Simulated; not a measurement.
# K2Gd2S4, a composed functional: a self-consistent calculation at fixed positions

Program: an electronic-structure code (development build), plane waves with its own PAW datasets. The cell is a slab in vacuum. It was generated, and needn't be a real material.

## Input

Lengths are in Å, energies in eV and positions fractional. Keys for the starting density, mixing and convergence are left out.

```yaml
crystal:
  lattice:
    - [7.651149, 0.0, 0.0]
    - [-1.168519, -3.949, 0.0]
    - [0.0, 0.0, 23.12289154]
  atoms:
    - { symbol: K, position: [0.961079, 0.174813, 0.41286544] }
    - { symbol: K, position: [0.893053, 0.640137, 0.55412026] }
    - { symbol: Gd, position: [0.457607, 0.906434, 0.4795385] }
    - { symbol: Gd, position: [0.357951, 0.385885, 0.63239892] }
    - { symbol: S, position: [0.690438, 0.537144, 0.44389602] }
    - { symbol: S, position: [0.604167, 0.974589, 0.599392] }
    - { symbol: S, position: [0.284895, 0.812544, 0.36760108] }
    - { symbol: S, position: [0.184869, 0.267084, 0.51901684] }
kpoints:
  mp_grid: { grid: [3, 5, 1], shift: [0.5, 0.5, 0.0] }
magnetization:
  spin_polarized: false
scf:
  occupations: { method: fermi_dirac, width: 0.0141 }
  lower_state_search: "off"
hamiltonian:
  pseudopotentials: { kind: paw }
  xc: { exchange: { rpbe: 0.79, rpw86: 0.21 }, correlation: vwn5 }
efield:
  axis: 3
  dipole_correction: true
  amplitude: -0.109
basis:
  ecutwfc: 420
```

## Result

- Free energy: -25684.9076 eV per cell, -3210.6135 eV per atom (its zero depends on the PAW datasets)
- Energy extrapolated to zero smearing: -25684.9004 eV per cell
- Valence electrons: 78
- k-points at the start of the run: 8
- Spin: not polarised

Electrons near each atom are the smooth valence density's integral over a sphere (radii in Å: K 1.40, Gd 1.40, S 1.32). The spheres may overlap, only waves up to 11 Å⁻¹ are summed, and the values aren't ionic charges.

| Atom | Electrons |
|---|---|
| K 1 | 7.88 |
| K 2 | 7.90 |
| Gd 3 | 15.71 |
| Gd 4 | 15.82 |
| S 5 | 5.37 |
| S 6 | 5.36 |
| S 7 | 5.00 |
| S 8 | 5.36 |

Long-wave Fourier components of the smooth valence density, as its integral over the cell times exp(-iG·r), in electrons:

| h k l | d, Å | Re | Im |
|---|---|---|---|
| 0 0 1 | 23.123 | -65.8 | 6.85 |
| 0 0 2 | 11.561 | 36.8 | -7.86 |
| 0 0 3 | 7.708 | -7.59 | 1.77 |
| 1 0 0 | 7.337 | -17.0 | -11.6 |
| 1 0 1 | 6.993 | 18.0 | -0.76 |
| 1 0 -1 | 6.993 | 9.22 | 15.2 |
| 1 0 2 | 6.195 | -11.8 | 11.8 |
| 1 0 -2 | 6.195 | -0.23 | -7.56 |
| 0 0 4 | 5.781 | -8.02 | 7.55 |
| 1 0 3 | 5.314 | 3.54 | -11.7 |
| 1 0 -3 | 5.314 | -3.14 | -5.24 |
| 0 0 5 | 4.625 | 7.29 | -14.1 |
| 1 0 4 | 4.541 | 0.69 | -1.75 |
| 1 0 -4 | 4.541 | -1.78 | 14.4 |

This state isn't known to be the ground state.
